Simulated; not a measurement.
# FeO3Bi, PBE +U: a self-consistent calculation at fixed positions

Program: an electronic-structure code (development build), plane waves with its own PAW datasets. The cell is a known structure type with other elements put in, at an estimated volume. It was generated, and needn't be a real material.

## Input

Lengths are in Å, energies in eV and positions fractional. Keys for the starting density, mixing and convergence are left out.

```yaml
crystal:
  lattice:
    - [3.9693361, 0.0, 0.0]
    - [0.0, 3.9693361, 0.0]
    - [0.0, 0.0, 3.9693361]
  atoms:
    - { symbol: Fe, position: [0.0, 0.0, 0.0], spin: 5.0 }
    - { symbol: O, position: [0.5, 0.0, 0.0] }
    - { symbol: O, position: [0.0, 0.5, 0.0] }
    - { symbol: O, position: [0.0, 0.0, 0.5] }
    - { symbol: Bi, position: [0.5, 0.5, 0.5] }
kpoints:
  mp_grid: { grid: [5, 5, 5], shift: [0.0, 0.0, 0.0] }
magnetization:
  spin_polarized: true
scf:
  occupations: { method: gaussian, width: 0.0787 }
  lower_state_search: "off"
hamiltonian:
  pseudopotentials: { kind: paw }
  xc: pbe
  hubbard:
    projectors: all-electron-ortho-atomic
    sites: [{ species: Fe, l: d, u_eff: 1.77 }]
basis:
  ecutwfc: 420
```

## Result

- Free energy: -18575.8817 eV per cell, -3715.1763 eV per atom (its zero depends on the PAW datasets)
- Energy extrapolated to zero smearing: -18575.8798 eV per cell
- Valence electrons: 49
- k-points at the start of the run: 10
- Spin: collinear
- Total spin moment of the cell: about 4.2 μB

Electrons near each atom are the smooth valence density's integral over a sphere (radii in Å: Fe 1.40, O 0.95, Bi 1.40). The spheres may overlap, only waves up to 11 Å⁻¹ are summed, and the values aren't ionic charges. The spin moments are the program's own, from other spheres that don't overlap.

| Atom | Electrons | Spin moment, μB |
|---|---|---|
| Fe 1 | 16.10 | 3.50 |
| O 2 | 5.62 | 0.14 |
| O 3 | 5.62 | 0.14 |
| O 4 | 5.62 | 0.14 |
| Bi 5 | 12.35 | -0.01 |

Eigenvalues of the Hubbard occupation matrices (spin up; spin down):

- Fe 1 3d: 0.92 0.92 1.00 1.00 1.00; 0.22 0.22 0.22 0.25 0.25

Long-wave Fourier components of the smooth valence density, as its integral over the cell times exp(-iG·r), in electrons:

| h k l | d, Å | Re | Im |
|---|---|---|---|
| 0 0 1 | 3.969 | 8.01 | 0.00 |
| 0 1 0 | 3.969 | 8.01 | 0.00 |
| 1 0 0 | 3.969 | 8.01 | 0.00 |
| 0 1 1 | 2.807 | 13.7 | 0.00 |
| 0 1 -1 | 2.807 | 13.7 | 0.00 |
| 1 0 1 | 2.807 | 13.7 | 0.00 |
| 1 0 -1 | 2.807 | 13.7 | 0.00 |
| 1 1 0 | 2.807 | 13.7 | 0.00 |
| 1 -1 0 | 2.807 | 13.7 | 0.00 |
| 1 1 1 | 2.292 | -6.86 | 0.00 |
| 1 1 -1 | 2.292 | -6.86 | 0.00 |
| 1 -1 1 | 2.292 | -6.86 | 0.00 |
| 1 -1 -1 | 2.292 | -6.86 | 0.00 |
| 0 0 2 | 1.985 | 21.6 | 0.00 |

This state isn't known to be the ground state.
